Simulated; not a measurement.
# Ni2Sb2Au2AlSi, a composed functional: a self-consistent calculation at fixed positions

Program: an electronic-structure code (development build), plane waves with its own PAW datasets. The cell is a stack of two films. It was generated, and needn't be a real material.

## Input

Lengths are in Å, energies in eV and positions fractional. Keys for the starting density, mixing and convergence are left out.

```yaml
crystal:
  lattice:
    - [4.084391, 0.089932, -0.018996]
    - [2.120078, 3.723937, 0.128709]
    - [-0.054061, 0.454176, 11.932234]
  atoms:
    - { symbol: Ni, position: [0.778733, 0.385093, 0.167785] }
    - { symbol: Ni, position: [0.03164, 0.738536, 0.513419] }
    - { symbol: Sb, position: [0.344151, 0.065216, 0.081182] }
    - { symbol: Sb, position: [0.768614, 0.393538, 0.438344] }
    - { symbol: Au, position: [0.082067, 0.704392, 0.255344] }
    - { symbol: Au, position: [0.373172, 0.078831, 0.597473] }
    - { symbol: Al, position: [0.666682, 0.581927, 0.801832] }
    - { symbol: Si, position: [0.998233, 0.930243, 0.845651] }
kpoints:
  mp_grid: { grid: [5, 5, 2], shift: [0.5, 0.0, 0.5] }
magnetization:
  spin_polarized: false
scf:
  occupations: { method: fermi_dirac }
  lower_state_search: "off"
hamiltonian:
  pseudopotentials: { kind: paw }
  xc: { exchange: { rpw86: 0.24, b88: 0.76 }, correlation: vwn5 }
basis:
  ecutwfc: 420
```

## Result

- Free energy: -52704.9323 eV per cell, -6588.1165 eV per atom (its zero depends on the PAW datasets)
- Energy extrapolated to zero smearing: -52704.8634 eV per cell
- Valence electrons: 111
- k-points at the start of the run: 25
- Spin: not polarised

Electrons near each atom are the smooth valence density's integral over a sphere (radii in Å: Ni 1.38, Sb 1.40, Au 1.40, Al 1.40, Si 1.40). The spheres may overlap, only waves up to 11 Å⁻¹ are summed, and the values aren't ionic charges.

| Atom | Electrons |
|---|---|
| Ni 1 | 17.77 |
| Ni 2 | 17.75 |
| Sb 3 | 13.12 |
| Sb 4 | 13.15 |
| Au 5 | 17.85 |
| Au 6 | 17.88 |
| Al 7 | 2.09 |
| Si 8 | 3.24 |

Long-wave Fourier components of the smooth valence density, as its integral over the cell times exp(-iG·r), in electrons:

| h k l | d, Å | Re | Im |
|---|---|---|---|
| 0 0 1 | 11.906 | -22.3 | -28.5 |
| 0 0 2 | 5.953 | 10.1 | -29.6 |
| 0 0 3 | 3.969 | -31.6 | 11.2 |
| 0 1 0 | 3.668 | -1.93 | 2.37 |
| 1 1 0 | 3.635 | -2.10 | -3.21 |
| 0 1 1 | 3.583 | 3.57 | 7.26 |
| 1 1 1 | 3.503 | -1.75 | -27.9 |
| 1 0 0 | 3.502 | 16.0 | -2.15 |
| 1 1 -1 | 3.450 | 3.34 | -1.31 |
| 0 1 -1 | 3.433 | 0.48 | -30.4 |
| 1 0 -1 | 3.403 | -21.5 | 16.4 |
| 1 0 1 | 3.319 | -0.26 | -12.4 |
| 0 1 2 | 3.235 | -1.03 | -14.9 |
| 1 1 2 | 3.140 | -20.8 | 14.5 |

This state isn't known to be the ground state.
